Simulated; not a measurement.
# Se8Ti2Zr2, PBE: a self-consistent calculation at fixed positions

Program: an electronic-structure code (development build), plane waves with its own PAW datasets. The cell is a crystal's, with a point defect. It was generated, and needn't be a real material.

## Input

Lengths are in Å, energies in eV and positions fractional. Keys for the starting density, mixing and convergence are left out.

```yaml
crystal:
  lattice:
    - [5.930179, 3.636702, -0.012285]
    - [-5.872376, 3.5406, -0.025784]
    - [0.00686, -0.032166, 6.007576]
  atoms:
    - { symbol: Se, position: [0.614361, 0.34051, 0.349874] }
    - { symbol: Se, position: [0.119845, 0.862336, 0.310415] }
    - { symbol: Ti, position: [0.880185, 0.154212, 0.663737] }
    - { symbol: Se, position: [0.401679, 0.649241, 0.70922] }
    - { symbol: Ti, position: [0.993662, 0.021456, 0.024872] }
    - { symbol: Se, position: [0.494012, 0.481233, 0.023092] }
    - { symbol: Se, position: [0.383927, 0.071491, 0.876841] }
    - { symbol: Se, position: [0.903436, 0.618943, 0.812452] }
    - { symbol: Se, position: [0.074403, 0.366017, 0.09393] }
    - { symbol: Se, position: [0.669293, 0.868406, 0.20335] }
    - { symbol: Zr, position: [0.241412, 0.249706, 0.471374] }
    - { symbol: Zr, position: [0.802521, 0.739976, 0.477882] }
kpoints:
  mp_grid: { grid: [3, 3, 3], shift: [0.0, 0.0, 0.0] }
magnetization:
  spin_polarized: false
scf:
  occupations: { method: fermi_dirac }
  lower_state_search: "off"
hamiltonian:
  pseudopotentials: { kind: paw }
  xc: pbe
basis:
  ecutwfc: 420
```

## Result

- Free energy: -57119.9871 eV per cell, -4759.9989 eV per atom (its zero depends on the PAW datasets)
- Energy extrapolated to zero smearing: -57119.8135 eV per cell
- Valence electrons: 176
- k-points at the start of the run: 14
- Spin: not polarised

Electrons near each atom are the smooth valence density's integral over a sphere (radii in Å: Se 1.40, Ti 1.40, Zr 1.40). The spheres may overlap, only waves up to 11 Å⁻¹ are summed, and the values aren't ionic charges.

| Atom | Electrons |
|---|---|
| Se 1 | 15.24 |
| Se 2 | 15.53 |
| Ti 3 | 10.76 |
| Se 4 | 15.01 |
| Ti 5 | 11.49 |
| Se 6 | 15.03 |
| Se 7 | 14.86 |
| Se 8 | 15.08 |
| Se 9 | 15.19 |
| Se 10 | 15.47 |
| Zr 11 | 10.22 |
| Zr 12 | 10.85 |

Long-wave Fourier components of the smooth valence density, as its integral over the cell times exp(-iG·r), in electrons:

| h k l | d, Å | Re | Im |
|---|---|---|---|
| 1 0 0 | 6.176 | 2.38 | 2.48 |
| 0 1 0 | 6.088 | -2.84 | 2.32 |
| 0 0 1 | 6.007 | 14.1 | -7.40 |
| 1 -1 0 | 5.901 | 31.1 | -6.47 |
| 1 0 -1 | 4.324 | -7.51 | -4.96 |
| 0 1 -1 | 4.298 | 1.74 | 4.15 |
| 1 0 1 | 4.289 | 6.78 | -10.5 |
| 0 1 1 | 4.254 | -7.41 | -13.9 |
| 1 -1 1 | 4.215 | -2.30 | -4.21 |
| 1 -1 -1 | 4.205 | 5.76 | 20.7 |
| 1 1 0 | 3.588 | 2.63 | -1.53 |
| 2 -1 0 | 3.473 | -5.90 | 5.02 |
| 1 -2 0 | 3.426 | -4.32 | -7.04 |
| 1 1 -1 | 3.095 | -19.9 | -0.27 |

This state isn't known to be the ground state.
